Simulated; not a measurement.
# Lu2S4Na2, r2SCAN: a self-consistent calculation at fixed positions

Program: an electronic-structure code (development build), plane waves with its own PAW datasets. The cell is a slab in vacuum. It was generated, and needn't be a real material.

## Input

Lengths are in Å, energies in eV and positions fractional. Keys for the starting density, mixing and convergence are left out.

```yaml
crystal:
  lattice:
    - [6.923666, 0.0, 0.0]
    - [-1.092392, 3.72759, 0.0]
    - [0.0, 0.0, 14.522717]
  atoms:
    - { symbol: Lu, position: [0.993767, 0.077637, 0.022124] }
    - { symbol: Lu, position: [0.892699, 0.51033, 0.263722] }
    - { symbol: S, position: [0.741599, 0.448035, 0.088454] }
    - { symbol: S, position: [0.62078, 0.877421, 0.312098] }
    - { symbol: S, position: [0.151772, 0.134378, 0.202947] }
    - { symbol: S, position: [0.06219, 0.568994, 0.424485] }
    - { symbol: Na, position: [0.431193, 0.795429, 0.13217] }
    - { symbol: Na, position: [0.363199, 0.239854, 0.373648] }
kpoints:
  mp_grid: { grid: [3, 5, 1], shift: [0.0, 0.5, 0.0] }
magnetization:
  spin_polarized: false
scf:
  occupations: { method: fermi_dirac, width: 0.0424 }
  lower_state_search: "off"
hamiltonian:
  pseudopotentials: { kind: paw }
  xc: r2scan
basis:
  ecutwfc: 500
```

## Result

- Free energy: -36097.4267 eV per cell, -4512.1783 eV per atom (its zero depends on the PAW datasets)
- Energy extrapolated to zero smearing: -36097.4024 eV per cell
- Valence electrons: 92
- k-points at the start of the run: 8
- Spin: not polarised

Electrons near each atom are the smooth valence density's integral over a sphere (radii in Å: Lu 1.40, S 1.32, Na 1.40). The spheres may overlap, only waves up to 11 Å⁻¹ are summed, and the values aren't ionic charges.

| Atom | Electrons |
|---|---|
| Lu 1 | 22.63 |
| Lu 2 | 22.82 |
| S 3 | 5.35 |
| S 4 | 5.32 |
| S 5 | 5.35 |
| S 6 | 5.11 |
| Na 7 | 8.25 |
| Na 8 | 8.28 |

Long-wave Fourier components of the smooth valence density, as its integral over the cell times exp(-iG·r), in electrons:

| h k l | d, Å | Re | Im |
|---|---|---|---|
| 0 0 1 | 14.523 | 20.9 | -57.3 |
| 0 0 2 | 7.261 | -4.32 | -2.08 |
| 1 0 0 | 6.644 | 31.1 | 7.96 |
| 1 0 1 | 6.042 | 25.1 | -7.44 |
| 1 0 -1 | 6.042 | 8.73 | 17.6 |
| 1 0 2 | 4.902 | 9.10 | -11.2 |
| 1 0 -2 | 4.902 | 5.44 | -8.48 |
| 0 0 3 | 4.841 | 23.5 | -2.52 |
| 1 0 3 | 3.913 | 4.92 | 18.0 |
| 1 0 -3 | 3.913 | 32.4 | -4.02 |
| 1 -1 0 | 3.729 | 1.43 | -3.33 |
| 0 1 0 | 3.728 | -1.58 | -7.64 |
| 0 0 4 | 3.631 | 17.7 | -15.2 |
| 1 -1 1 | 3.612 | 4.03 | 23.6 |

This state isn't known to be the ground state.
